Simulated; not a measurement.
# AgYNBrH4, r2SCAN: a self-consistent calculation at fixed positions

Program: an electronic-structure code (development build), plane waves with its own PAW datasets. The cell is a stack of two films. It was generated, and needn't be a real material.

## Input

Lengths are in Å, energies in eV and positions fractional. Keys for the starting density, mixing and convergence are left out.

```yaml
crystal:
  lattice:
    - [4.570792, -0.011373, 0.033913]
    - [0.009505, -3.885386, 0.002019]
    - [0.052031, -0.003706, 6.999061]
  atoms:
    - { symbol: Ag, position: [0.677056, 0.838563, 0.210027] }
    - { symbol: "Y", position: [0.179607, 0.318899, 0.205808] }
    - { symbol: "N", position: [0.545182, 0.682783, 0.57004] }
    - { symbol: Br, position: [0.075027, 0.186659, 0.831602] }
    - { symbol: H, position: [0.743101, 0.823718, 0.64758] }
    - { symbol: H, position: [0.461013, 0.503335, 0.650404] }
    - { symbol: H, position: [0.720681, 0.497249, 0.504244] }
    - { symbol: H, position: [0.442462, 0.806067, 0.497232] }
kpoints:
  mp_grid: { grid: [4, 5, 3], shift: [0.5, 0.0, 0.5] }
magnetization:
  spin_polarized: false
scf:
  occupations: { method: fermi_dirac }
  lower_state_search: "off"
hamiltonian:
  pseudopotentials: { kind: paw }
  xc: r2scan
basis:
  ecutwfc: 500
```

## Result

- Free energy: -14704.3330 eV per cell, -1838.0416 eV per atom (its zero depends on the PAW datasets)
- Energy extrapolated to zero smearing: -14704.2857 eV per cell
- Valence electrons: 46
- k-points at the start of the run: 30
- Spin: not polarised

Electrons near each atom are the smooth valence density's integral over a sphere (radii in Å: Ag 1.40, Y 1.40, N 1.02, Br 1.40, H 0.66). The spheres may overlap, only waves up to 11 Å⁻¹ are summed, and the values aren't ionic charges.

| Atom | Electrons |
|---|---|
| Ag 1 | 18.16 |
| Y 2 | 8.79 |
| N 3 | 5.67 |
| Br 4 | 6.13 |
| H 5 | 0.66 |
| H 6 | 1.04 |
| H 7 | 0.72 |
| H 8 | 1.35 |

Long-wave Fourier components of the smooth valence density, as its integral over the cell times exp(-iG·r), in electrons:

| h k l | d, Å | Re | Im |
|---|---|---|---|
| 0 0 1 | 6.998 | 2.96 | -17.3 |
| 1 0 0 | 4.570 | -5.06 | 7.45 |
| 0 1 0 | 3.885 | 4.27 | 7.59 |
| 1 0 1 | 3.853 | 13.3 | 3.59 |
| 1 0 -1 | 3.801 | -2.41 | -5.63 |
| 0 0 2 | 3.499 | -16.3 | -10.8 |
| 0 1 1 | 3.398 | 10.9 | -8.64 |
| 0 1 -1 | 3.396 | -3.38 | 0.26 |
| 1 1 0 | 2.967 | -17.1 | -5.88 |
| 1 -1 0 | 2.953 | 14.8 | 19.1 |
| 1 0 2 | 2.799 | 4.19 | 2.14 |
| 1 0 -2 | 2.759 | -5.36 | -10.5 |
| 1 1 1 | 2.742 | -0.60 | 18.6 |
| 1 -1 1 | 2.729 | 11.4 | -3.71 |

This state isn't known to be the ground state.
